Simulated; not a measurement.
# Pb3O8V2, a composed functional: a self-consistent calculation at fixed positions

Program: an electronic-structure code (development build), plane waves with its own PAW datasets. The cell is strained, with displaced atoms. It was generated, and needn't be a real material.

## Input

Lengths are in Å, energies in eV and positions fractional. Keys for the starting density, mixing and convergence are left out.

```yaml
crystal:
  lattice:
    - [7.62595396, -0.02168238, 0.00297922]
    - [5.27895041, 5.49273715, 0.00530195]
    - [5.29011661, 2.24487039, 5.05835418]
  atoms:
    - { symbol: Pb, position: [0.01884376, 0.98923596, 0.99811215] }
    - { symbol: O, position: [0.33096261, 0.35267199, 0.33303589] }
    - { symbol: O, position: [0.67922396, 0.64842372, 0.65650792] }
    - { symbol: O, position: [0.26718971, 0.2843936, 0.75319651] }
    - { symbol: O, position: [0.75397926, 0.27440088, 0.30918466] }
    - { symbol: O, position: [0.27593163, 0.77457232, 0.2776544] }
    - { symbol: O, position: [0.71662174, 0.71717511, 0.25439265] }
    - { symbol: O, position: [0.73961029, 0.24554929, 0.6971353] }
    - { symbol: O, position: [0.25976261, 0.71140866, 0.70672848] }
    - { symbol: Pb, position: [0.2082633, 0.19918691, 0.22269097] }
    - { symbol: Pb, position: [0.79765902, 0.80536876, 0.77983309] }
    - { symbol: V, position: [0.4189432, 0.40571249, 0.41564695] }
    - { symbol: V, position: [0.59296264, 0.57692027, 0.5879242] }
kpoints:
  mp_grid: { grid: [4, 4, 4], shift: [0.0, 0.5, 0.0] }
magnetization:
  spin_polarized: false
scf:
  occupations: { method: fermi_dirac }
  lower_state_search: "off"
hamiltonian:
  pseudopotentials: { kind: paw }
  xc: { exchange: r2scan, correlation: pbesol }
basis:
  ecutwfc: 500
```

## Result

- Free energy: -46210.2569 eV per cell, -3554.6351 eV per atom (its zero depends on the PAW datasets)
- Energy extrapolated to zero smearing: -46210.2569 eV per cell
- Valence electrons: 116
- k-points at the start of the run: 32
- Spin: not polarised

Electrons near each atom are the smooth valence density's integral over a sphere (radii in Å: Pb 1.40, O 0.95, V 1.40). The spheres may overlap, only waves up to 11 Å⁻¹ are summed, and the values aren't ionic charges.

| Atom | Electrons |
|---|---|
| Pb 1 | 11.59 |
| O 2 | 5.93 |
| O 3 | 5.91 |
| O 4 | 5.71 |
| O 5 | 5.72 |
| O 6 | 5.63 |
| O 7 | 5.74 |
| O 8 | 5.76 |
| O 9 | 5.75 |
| Pb 10 | 11.63 |
| Pb 11 | 11.62 |
| V 12 | 15.27 |
| V 13 | 15.94 |

Long-wave Fourier components of the smooth valence density, as its integral over the cell times exp(-iG·r), in electrons:

| h k l | d, Å | Re | Im |
|---|---|---|---|
| 1 1 1 | 6.801 | -7.22 | 0.58 |
| 0 0 1 | 5.055 | -15.9 | 0.07 |
| 1 0 0 | 5.034 | -9.92 | -0.50 |
| 0 1 0 | 5.027 | -10.7 | -0.41 |
| 1 0 1 | 4.635 | 6.75 | -2.07 |
| 0 1 1 | 4.635 | 9.65 | 1.35 |
| 1 1 0 | 4.628 | 9.55 | -1.33 |
| 1 1 2 | 3.656 | -2.94 | -0.51 |
| 2 1 1 | 3.636 | -7.21 | -2.08 |
| 1 2 1 | 3.631 | -8.44 | -1.70 |
| 2 2 2 | 3.400 | -18.0 | -0.35 |
| 2 1 2 | 3.215 | 29.8 | -2.06 |
| 1 2 2 | 3.213 | 32.1 | -0.26 |
| 2 2 1 | 3.202 | 30.2 | 0.16 |

This state isn't known to be the ground state.
